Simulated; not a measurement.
# Rh3SmGe, a composed functional: a self-consistent calculation at fixed positions

Program: an electronic-structure code (development build), plane waves with its own PAW datasets. The cell is a known structure type with other elements put in, then strained and with its atoms displaced. It was generated, and needn't be a real material.

## Input

Lengths are in Å, energies in eV and positions fractional. Keys for the starting density, mixing and convergence are left out.

```yaml
crystal:
  lattice:
    - [4.303519, -0.031462, -0.034999]
    - [-0.031462, 4.307983, -0.02721]
    - [-0.034999, -0.02721, 4.318397]
  atoms:
    - { symbol: Rh, position: [0.994493, 0.497887, 0.483409] }
    - { symbol: Rh, position: [0.486362, 0.000443, 0.490487] }
    - { symbol: Rh, position: [0.500315, 0.503254, 0.997903] }
    - { symbol: Sm, position: [0.981197, 0.994402, 0.004659] }
    - { symbol: Ge, position: [0.480503, 0.508422, 0.499136] }
kpoints:
  mp_grid: { grid: [4, 4, 4], shift: [0.5, 0.5, 0.0] }
magnetization:
  spin_polarized: false
scf:
  occupations: { method: fermi_dirac }
  lower_state_search: standard
hamiltonian:
  pseudopotentials: { kind: paw }
  xc: { exchange: r2scan, correlation: pbesol }
basis:
  ecutwfc: 500
```

## Result

- Free energy: -31842.3850 eV per cell, -6368.4770 eV per atom (its zero depends on the PAW datasets)
- Energy extrapolated to zero smearing: -31842.2656 eV per cell
- Valence electrons: 81
- k-points at the start of the run: 32
- Spin: not polarised

Electrons near each atom are the smooth valence density's integral over a sphere (radii in Å: Rh 1.40, Sm 1.40, Ge 1.40). The spheres may overlap, only waves up to 11 Å⁻¹ are summed, and the values aren't ionic charges.

| Atom | Electrons |
|---|---|
| Rh 1 | 16.82 |
| Rh 2 | 16.81 |
| Rh 3 | 16.79 |
| Sm 4 | 13.78 |
| Ge 5 | 15.34 |

Long-wave Fourier components of the smooth valence density, as its integral over the cell times exp(-iG·r), in electrons:

| h k l | d, Å | Re | Im |
|---|---|---|---|
| 0 0 1 | 4.318 | -13.4 | -2.44 |
| 0 1 0 | 4.307 | -13.5 | 1.08 |
| 1 0 0 | 4.303 | -13.4 | -0.71 |
| 1 0 -1 | 3.073 | 7.48 | 3.69 |
| 0 1 -1 | 3.069 | 7.55 | 0.06 |
| 1 -1 0 | 3.067 | 7.47 | 1.46 |
| 0 1 1 | 3.030 | 7.47 | 0.31 |
| 1 0 1 | 3.023 | 7.40 | 1.97 |
| 1 1 0 | 3.022 | 7.45 | 0.35 |
| 1 -1 -1 | 2.503 | 25.6 | -1.14 |
| 1 1 -1 | 2.500 | 25.4 | 0.09 |
| 1 -1 1 | 2.497 | 25.4 | 1.55 |
| 1 1 1 | 2.452 | 24.6 | 2.71 |
| 0 0 2 | 2.159 | 35.8 | 2.38 |

This state isn't known to be the ground state.
